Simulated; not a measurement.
# InNGd3, r2SCAN: a self-consistent calculation at fixed positions

Program: an electronic-structure code (development build), plane waves with its own PAW datasets. The cell is a known structure type with other elements put in, then strained and with its atoms displaced. It was generated, and needn't be a real material.

## Input

Lengths are in Å, energies in eV and positions fractional. Keys for the starting density, mixing and convergence are left out.

```yaml
crystal:
  lattice:
    - [4.76828, -0.018148, 0.043407]
    - [-0.018148, 4.927747, -0.058858]
    - [0.043407, -0.058858, 4.814376]
  atoms:
    - { symbol: In, position: [0.972145, 0.024758, 0.972963] }
    - { symbol: "N", position: [0.510062, 0.471088, 0.485729] }
    - { symbol: Gd, position: [0.473345, 0.527776, 0.957224] }
    - { symbol: Gd, position: [0.040374, 0.433867, 0.495055] }
    - { symbol: Gd, position: [0.563636, 0.023573, 0.50954] }
kpoints:
  mp_grid: { grid: [4, 4, 4], shift: [0.5, 0.5, 0.5] }
magnetization:
  spin_polarized: false
scf:
  occupations: { method: methfessel_paxton, width: 0.0122 }
hamiltonian:
  pseudopotentials: { kind: paw }
  xc: r2scan
basis:
  ecutwfc: 500
```

## Result

- Free energy: -34015.2697 eV per cell, -6803.0539 eV per atom (its zero depends on the PAW datasets)
- Energy extrapolated to zero smearing: -34015.2698 eV per cell
- Valence electrons: 72
- k-points at the start of the run: 32
- Spin: not polarised

Electrons near each atom are the smooth valence density's integral over a sphere (radii in Å: In 1.40, N 1.02, Gd 1.40). The spheres may overlap, only waves up to 11 Å⁻¹ are summed, and the values aren't ionic charges.

| Atom | Electrons |
|---|---|
| In 1 | 11.64 |
| N 2 | 4.94 |
| Gd 3 | 15.96 |
| Gd 4 | 16.02 |
| Gd 5 | 16.02 |

Long-wave Fourier components of the smooth valence density, as its integral over the cell times exp(-iG·r), in electrons:

| h k l | d, Å | Re | Im |
|---|---|---|---|
| 0 1 0 | 4.927 | -7.03 | -7.89 |
| 0 0 1 | 4.813 | -8.81 | 5.55 |
| 1 0 0 | 4.768 | -7.44 | 1.68 |
| 0 1 -1 | 3.485 | 0.55 | 8.17 |
| 1 -1 0 | 3.438 | 2.36 | 15.9 |
| 1 0 1 | 3.418 | 0.38 | -4.52 |
| 1 1 0 | 3.414 | 2.51 | 4.78 |
| 0 1 1 | 3.402 | -0.28 | 7.47 |
| 1 0 -1 | 3.357 | 0.49 | 0.07 |
| 1 -1 1 | 2.838 | 28.8 | 0.70 |
| 1 1 -1 | 2.789 | 31.6 | -7.22 |
| 1 1 1 | 2.780 | 30.9 | -0.56 |
| 1 -1 -1 | 2.759 | 30.6 | -5.24 |
| 0 2 0 | 2.463 | 31.0 | 0.13 |

This state isn't known to be the ground state.
